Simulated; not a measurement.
# Ta2B4, a composed functional: a self-consistent calculation at fixed positions

Program: an electronic-structure code (development build), plane waves with its own PAW datasets. The cell is strained, with displaced atoms. It was generated, and needn't be a real material.

## Input

Lengths are in Å, energies in eV and positions fractional. Keys for the starting density, mixing and convergence are left out.

```yaml
crystal:
  lattice:
    - [4.748894, 2.732415, -0.012501]
    - [-1.596736, 2.756269, -0.013472]
    - [0.000505, -0.015907, 3.295907]
  atoms:
    - { symbol: Ta, position: [0.998023, 0.986871, 0.019129] }
    - { symbol: Ta, position: [0.499568, 0.497653, 0.994239] }
    - { symbol: B, position: [0.162304, 0.491623, 0.500766] }
    - { symbol: B, position: [0.670069, 0.000412, 0.489377] }
    - { symbol: B, position: [0.330354, 0.979479, 0.501126] }
    - { symbol: B, position: [0.831661, 0.495593, 0.507711] }
kpoints:
  mp_grid: { grid: [4, 6, 6], shift: [0.0, 0.0, 0.0] }
magnetization:
  spin_polarized: false
scf:
  occupations: { method: tetrahedron }
  lower_state_search: "off"
hamiltonian:
  pseudopotentials: { kind: paw }
  xc: { exchange: pbe, correlation: lda }
basis:
  ecutwfc: 420
```

## Result

- Free energy: -20675.8735 eV per cell, -3445.9789 eV per atom (its zero depends on the PAW datasets)
- Valence electrons: 38
- k-points at the start of the run: 76
- Spin: not polarised

Electrons near each atom are the smooth valence density's integral over a sphere (radii in Å: Ta 1.40, B 1.15). The spheres may overlap, only waves up to 11 Å⁻¹ are summed, and the values aren't ionic charges.

| Atom | Electrons |
|---|---|
| Ta 1 | 11.52 |
| Ta 2 | 11.49 |
| B 3 | 3.34 |
| B 4 | 3.33 |
| B 5 | 3.31 |
| B 6 | 3.36 |

Long-wave Fourier components of the smooth valence density, as the integral over the cell of the density times exp(-iG·r), in electrons:

| h k l | d, Å | Re | Im |
|---|---|---|---|
| 1 0 0 | 5.479 | 0.12 | 0.15 |
| 0 0 1 | 3.296 | 8.17 | -0.64 |
| 0 1 0 | 3.185 | -0.03 | 0.57 |
| 1 0 -1 | 2.830 | -0.16 | 0.96 |
| 1 0 1 | 2.818 | -0.07 | -0.88 |
| 1 -1 0 | 2.757 | 9.19 | -0.37 |
| 1 1 0 | 2.750 | 9.41 | 0.52 |
| 2 0 0 | 2.739 | 9.16 | 0.14 |
| 0 1 -1 | 2.300 | -0.08 | 1.09 |
| 0 1 1 | 2.281 | 0.02 | -0.56 |
| 1 1 -1 | 2.122 | 8.88 | 0.83 |
| 1 -1 1 | 2.120 | 9.20 | -0.70 |
| 2 0 -1 | 2.111 | 9.11 | 0.46 |
| 1 -1 -1 | 2.110 | 9.00 | -0.05 |

This state isn't known to be the ground state.
